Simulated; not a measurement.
# CdNi3N, a composed functional: a self-consistent calculation at fixed positions

Program: an electronic-structure code (development build), plane waves with its own PAW datasets. The cell is strained, with displaced atoms. It was generated, and needn't be a real material.

## Input

Lengths are in Å, energies in eV and positions fractional. Keys for the starting density, mixing and convergence are left out.

```yaml
crystal:
  lattice:
    - [3.747407, 0.00096, 0.013127]
    - [0.00096, 3.742154, -0.011299]
    - [0.013127, -0.011299, 3.75593]
  atoms:
    - { symbol: Cd, position: [0.969689, 0.002365, 0.003772] }
    - { symbol: Ni, position: [0.99199, 0.488275, 0.492637] }
    - { symbol: Ni, position: [0.489398, 0.996078, 0.512604] }
    - { symbol: Ni, position: [0.501904, 0.464911, 0.997101] }
    - { symbol: "N", position: [0.536682, 0.496515, 0.501027] }
kpoints:
  mp_grid: { grid: [3, 3, 3], shift: [0, 0, 0] }
magnetization:
  spin_polarized: false
scf:
  occupations: { method: fermi_dirac, width: 0.0582 }
hamiltonian:
  pseudopotentials: { kind: paw }
  xc: { preset: r2scan0, exx: 0.169 }
basis:
  ecutwfc: 500
```

## Result

The hybrid ran on the mesh above. Its free energy and density were then corrected to a 5×5×5 mesh, by adding the change that an r2SCAN run showed between the two meshes.

- Free energy: -26182.1329 eV per cell, -5236.4266 eV per atom (its zero depends on the PAW datasets)
- Valence electrons: 79
- k-points at the start of the run: 14
- Spin: not polarised

Electrons near each atom are the smooth valence density's integral over a sphere (radii in Å: Cd 1.40, Ni 1.38, N 1.02). The spheres may overlap, only waves up to 11 Å⁻¹ are summed, and the values aren't ionic charges.

| Atom | Electrons |
|---|---|
| Cd 1 | 19.08 |
| Ni 2 | 18.60 |
| Ni 3 | 18.45 |
| Ni 4 | 18.45 |
| N 5 | 5.32 |

Long-wave Fourier components of the smooth valence density, as its integral over the cell times exp(-iG·r), in electrons:

| h k l | d, Å | Re | Im |
|---|---|---|---|
| 0 0 1 | 3.756 | -3.43 | 0.43 |
| 1 0 0 | 3.747 | -3.67 | 3.72 |
| 0 1 0 | 3.742 | -3.09 | -4.34 |
| 1 0 1 | 2.662 | 2.24 | -0.17 |
| 0 1 -1 | 2.659 | 2.74 | -3.41 |
| 1 1 0 | 2.649 | 2.04 | 1.39 |
| 1 -1 0 | 2.647 | 1.72 | -1.46 |
| 1 0 -1 | 2.643 | 1.91 | 4.13 |
| 0 1 1 | 2.643 | 2.67 | -1.24 |
| 1 -1 1 | 2.173 | 41.2 | -0.10 |
| 1 1 1 | 2.165 | 40.9 | 6.63 |
| 1 1 -1 | 2.164 | 40.9 | 7.40 |
| 1 -1 -1 | 2.154 | 40.6 | 0.67 |
| 0 0 2 | 1.878 | 40.1 | -0.71 |

This state isn't known to be the ground state.
